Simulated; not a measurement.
# DyRu2Si2, PBE: a self-consistent calculation at fixed positions

Program: an electronic-structure code (development build), plane waves with its own PAW datasets. The cell is disordered. It was generated, and needn't be a real material.

## Input

Lengths are in Å, energies in eV and positions fractional. Keys for the starting density, mixing and convergence are left out.

```yaml
crystal:
  lattice:
    - [3.602158, -0.973025, 0.954615]
    - [-0.451878, 5.390127, -0.314422]
    - [0.749334, 0.0533, 4.935103]
  atoms:
    - { symbol: Dy, position: [0.502037, 0.575139, 0.548035] }
    - { symbol: Ru, position: [0.983272, 0.133983, 0.346028] }
    - { symbol: Ru, position: [0.154916, 0.019538, 0.785692] }
    - { symbol: Si, position: [0.701415, 0.265731, 0.034805] }
    - { symbol: Si, position: [0.44281, 0.798319, 0.094702] }
kpoints:
  mp_grid: { grid: [5, 4, 4], shift: [0.5, 0.0, 0.5] }
magnetization:
  spin_polarized: false
scf:
  occupations: { method: fermi_dirac }
  lower_state_search: "off"
hamiltonian:
  pseudopotentials: { kind: paw }
  xc: pbe
basis:
  ecutwfc: 420
```

## Result

- Free energy: -23631.1204 eV per cell, -4726.2241 eV per atom (its zero depends on the PAW datasets)
- Energy extrapolated to zero smearing: -23630.7199 eV per cell
- Valence electrons: 60
- k-points at the start of the run: 40
- Spin: not polarised

Electrons near each atom are the smooth valence density's integral over a sphere (radii in Å: Dy 1.40, Ru 1.40, Si 1.40). The spheres may overlap, only waves up to 11 Å⁻¹ are summed, and the values aren't ionic charges.

| Atom | Electrons |
|---|---|
| Dy 1 | 18.02 |
| Ru 2 | 15.16 |
| Ru 3 | 15.17 |
| Si 4 | 3.59 |
| Si 5 | 3.41 |

Long-wave Fourier components of the smooth valence density, as its integral over the cell times exp(-iG·r), in electrons:

| h k l | d, Å | Re | Im |
|---|---|---|---|
| 0 1 0 | 5.070 | 7.77 | -4.09 |
| 0 0 1 | 4.596 | -15.4 | 4.84 |
| 0 1 1 | 3.556 | 3.65 | -1.35 |
| 1 0 1 | 3.394 | 16.4 | -7.91 |
| 1 -1 0 | 3.378 | 23.4 | 7.35 |
| 1 0 0 | 3.336 | 1.16 | -6.63 |
| 1 -1 1 | 3.303 | -2.03 | -5.89 |
| 0 1 -1 | 3.272 | 16.6 | -2.59 |
| 0 2 0 | 2.535 | 12.3 | -18.5 |
| 1 1 1 | 2.502 | -7.52 | 7.42 |
| 1 -2 0 | 2.476 | -1.71 | -6.22 |
| 1 1 0 | 2.426 | 18.9 | -17.1 |
| 1 -2 1 | 2.395 | 21.9 | 7.47 |
| 1 -1 -1 | 2.369 | -19.9 | -13.2 |

This state isn't known to be the ground state.
